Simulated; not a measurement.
# CaMg2Sb2, r2SCAN: a self-consistent calculation at fixed positions

Program: an electronic-structure code (development build), plane waves with its own PAW datasets. The cell is a known structure type with other elements put in, at an estimated volume, with no exact symmetry. It was generated, and needn't be a real material.

## Input

Lengths are in Å, energies in eV and positions fractional. Keys for the starting density, mixing and convergence are left out.

```yaml
crystal:
  lattice:
    - [4.71073931, 0.00033199, 0.0423401]
    - [-2.3550818, 4.02660987, -0.01649713]
    - [0.06887111, 0.00877714, 7.65822137]
  atoms:
    - { symbol: Ca, position: [0.982777, 0.988838, 0.001507] }
    - { symbol: Mg, position: [0.306036, 0.668412, 0.61877] }
    - { symbol: Mg, position: [0.638486, 0.345678, 0.384801] }
    - { symbol: Sb, position: [0.372939, 0.670877, 0.245643] }
    - { symbol: Sb, position: [0.665213, 0.346504, 0.778255] }
kpoints:
  mp_grid: { grid: [5, 5, 3], shift: [0.5, 0.5, 0.0] }
magnetization:
  spin_polarized: false
scf:
  occupations: { method: cold, width: 0.0263 }
  lower_state_search: "off"
hamiltonian:
  pseudopotentials: { kind: paw }
  xc: r2scan
basis:
  ecutwfc: 500
```

## Result

- Free energy: -18676.8169 eV per cell, -3735.3634 eV per atom (its zero depends on the PAW datasets)
- Energy extrapolated to zero smearing: -18676.8169 eV per cell
- Valence electrons: 60
- k-points at the start of the run: 38
- Spin: not polarised

Electrons near each atom are the smooth valence density's integral over a sphere (radii in Å: Ca 1.40, Mg 1.40, Sb 1.40). The spheres may overlap, only waves up to 11 Å⁻¹ are summed, and the values aren't ionic charges.

| Atom | Electrons |
|---|---|
| Ca 1 | 8.36 |
| Mg 2 | 8.82 |
| Mg 3 | 8.86 |
| Sb 4 | 13.30 |
| Sb 5 | 13.26 |

Long-wave Fourier components of the smooth valence density, as the integral over the cell of the density times exp(-iG·r), in electrons:

| h k l | d, Å | Re | Im |
|---|---|---|---|
| 0 0 1 | 7.657 | -2.09 | -0.13 |
| 1 0 0 | 4.066 | -14.4 | 1.00 |
| 1 -1 0 | 4.066 | -8.31 | -0.79 |
| 0 1 0 | 4.027 | -13.1 | 1.50 |
| 0 0 2 | 3.829 | -12.6 | 3.00 |
| 1 0 1 | 3.616 | 3.41 | 6.41 |
| 1 -1 1 | 3.612 | 21.0 | -3.18 |
| 1 -1 -1 | 3.570 | 0.41 | 3.35 |
| 0 1 1 | 3.567 | 19.7 | -1.56 |
| 1 0 -1 | 3.567 | 18.1 | -0.52 |
| 0 1 -1 | 3.561 | 2.46 | -0.35 |
| 1 0 2 | 2.811 | -0.05 | -3.38 |
| 1 -1 2 | 2.808 | 25.2 | 0.42 |
| 0 1 2 | 2.778 | 27.1 | -2.78 |

This state isn't known to be the ground state.
